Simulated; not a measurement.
# Br4Rb2I2Pd, a composed functional: a self-consistent calculation at fixed positions

Program: an electronic-structure code (development build), plane waves with its own PAW datasets. The cell is strained, with displaced atoms. It was generated, and needn't be a real material.

## Input

Lengths are in Å, energies in eV and positions fractional. Keys for the starting density, mixing and convergence are left out.

```yaml
crystal:
  lattice:
    - [-4.134383, 4.333392, 4.510305]
    - [4.075317, -4.167969, 4.301067]
    - [4.005121, 4.038707, -4.35612]
  atoms:
    - { symbol: Br, position: [0.258093, 0.230604, 0.388197] }
    - { symbol: Br, position: [0.215984, 0.768044, 0.015157] }
    - { symbol: Br, position: [0.793846, 0.769969, 0.583568] }
    - { symbol: Br, position: [0.8223, 0.258481, 0.025239] }
    - { symbol: Rb, position: [0.26537, 0.758485, 0.517818] }
    - { symbol: Rb, position: [0.714882, 0.218239, 0.472797] }
    - { symbol: I, position: [0.351882, 0.36435, 0.008508] }
    - { symbol: I, position: [0.643258, 0.648981, 0.001719] }
    - { symbol: Pd, position: [0.028075, 0.988276, 0.991911] }
kpoints:
  mp_grid: { grid: [3, 3, 3], shift: [0.0, 0.0, 0.0] }
magnetization:
  spin_polarized: false
scf:
  occupations: { method: fermi_dirac }
  lower_state_search: "off"
hamiltonian:
  pseudopotentials: { kind: paw }
  xc: { exchange: { slater: 0.37, pbe: 0.63 }, correlation: vwn5 }
basis:
  ecutwfc: 420
```

## Result

- Free energy: -39572.3343 eV per cell, -4396.9260 eV per atom (its zero depends on the PAW datasets)
- Energy extrapolated to zero smearing: -39572.3319 eV per cell
- Valence electrons: 98
- k-points at the start of the run: 14
- Spin: not polarised

Electrons near each atom are the smooth valence density's integral over a sphere (radii in Å: Br 1.40, Rb 1.40, I 1.40, Pd 1.40). The spheres may overlap, only waves up to 11 Å⁻¹ are summed, and the values aren't ionic charges.

| Atom | Electrons |
|---|---|
| Br 1 | 6.24 |
| Br 2 | 6.13 |
| Br 3 | 6.19 |
| Br 4 | 6.04 |
| Rb 5 | 7.44 |
| Rb 6 | 7.44 |
| I 7 | 15.14 |
| I 8 | 15.14 |
| Pd 9 | 17.43 |

Long-wave Fourier components of the smooth valence density, as its integral over the cell times exp(-iG·r), in electrons:

| h k l | d, Å | Re | Im |
|---|---|---|---|
| 1 0 0 | 6.180 | 0.57 | -3.81 |
| 1 0 -1 | 5.990 | 7.09 | -5.69 |
| 0 1 -1 | 5.956 | 4.32 | 0.05 |
| 0 1 0 | 5.915 | 1.07 | 1.99 |
| 1 -1 0 | 5.903 | 31.0 | -3.53 |
| 0 0 1 | 5.722 | 32.8 | -2.73 |
| 1 1 -1 | 4.403 | 13.1 | -6.39 |
| 1 -1 1 | 4.182 | 34.8 | 0.00 |
| 1 -1 -1 | 4.038 | 34.0 | -1.37 |
| 2 0 -1 | 3.591 | 15.8 | -6.71 |
| 1 1 0 | 3.517 | 16.6 | -0.13 |
| 2 -1 0 | 3.509 | -3.85 | -5.74 |
| 0 2 -1 | 3.471 | 16.5 | 2.36 |
| 1 1 -2 | 3.462 | 19.2 | -0.42 |

This state isn't known to be the ground state.
